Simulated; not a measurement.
# Cl6TiRb2K, r2SCAN: a self-consistent calculation at fixed positions

Program: an electronic-structure code (development build), plane waves with its own PAW datasets. The cell is a known structure type with other elements put in, then strained and with its atoms displaced. It was generated, and needn't be a real material.

## Input

Lengths are in Å, energies in eV and positions fractional. Keys for the starting density, mixing and convergence are left out.

```yaml
crystal:
  lattice:
    - [0.134845, 5.054075, 5.078006]
    - [4.928162, 0.108145, 5.104707]
    - [4.947365, 5.099979, 0.088942]
  atoms:
    - { symbol: Cl, position: [0.731156, 0.222232, 0.224854] }
    - { symbol: Cl, position: [0.252632, 0.735469, 0.225092] }
    - { symbol: Cl, position: [0.18472, 0.775181, 0.813409] }
    - { symbol: Cl, position: [0.785183, 0.250876, 0.765358] }
    - { symbol: Cl, position: [0.191554, 0.248495, 0.789614] }
    - { symbol: Cl, position: [0.788161, 0.785788, 0.198472] }
    - { symbol: Ti, position: [0.027027, 0.99521, 0.998431] }
    - { symbol: Rb, position: [0.268846, 0.23989, 0.242402] }
    - { symbol: Rb, position: [0.722749, 0.773674, 0.75694] }
    - { symbol: K, position: [0.498035, 0.522484, 0.474148] }
kpoints:
  mp_grid: { grid: [3, 3, 3], shift: [0.5, 0.0, 0.0] }
magnetization:
  spin_polarized: false
scf:
  occupations: { method: fermi_dirac, width: 0.0405 }
  lower_state_search: "off"
hamiltonian:
  pseudopotentials: { kind: paw }
  xc: r2scan
basis:
  ecutwfc: 500
```

## Result

- Free energy: -17121.5937 eV per cell, -1712.1594 eV per atom (its zero depends on the PAW datasets)
- Energy extrapolated to zero smearing: -17121.5683 eV per cell
- Valence electrons: 81
- k-points at the start of the run: 14
- Spin: not polarised

Electrons near each atom are the smooth valence density's integral over a sphere (radii in Å: Cl 1.28, Ti 1.40, Rb 1.40, K 1.40). The spheres may overlap, only waves up to 11 Å⁻¹ are summed, and the values aren't ionic charges.

| Atom | Electrons |
|---|---|
| Cl 1 | 6.38 |
| Cl 2 | 6.38 |
| Cl 3 | 6.50 |
| Cl 4 | 6.32 |
| Cl 5 | 6.40 |
| Cl 6 | 6.38 |
| Ti 7 | 11.99 |
| Rb 8 | 7.45 |
| Rb 9 | 7.45 |
| K 10 | 8.02 |

Long-wave Fourier components of the smooth valence density, as its integral over the cell times exp(-iG·r), in electrons:

| h k l | d, Å | Re | Im |
|---|---|---|---|
| 1 1 1 | 5.877 | 10.9 | -1.13 |
| 0 0 1 | 5.739 | 11.4 | -1.35 |
| 0 1 0 | 5.709 | 6.97 | 1.06 |
| 1 0 0 | 5.665 | 6.87 | -1.16 |
| 1 1 0 | 5.046 | 15.1 | 0.55 |
| 1 0 1 | 5.021 | 14.6 | 2.96 |
| 0 1 1 | 4.868 | 15.6 | 2.17 |
| 2 1 1 | 3.580 | 15.6 | 2.34 |
| 1 1 2 | 3.550 | 17.0 | 0.18 |
| 1 2 1 | 3.544 | 16.0 | -2.30 |
| 0 1 -1 | 3.538 | 15.6 | 0.12 |
| 1 0 -1 | 3.463 | 17.3 | -6.42 |
| 1 -1 0 | 3.442 | 14.9 | 0.65 |
| 2 2 1 | 3.070 | 2.98 | -0.75 |

This state isn't known to be the ground state.
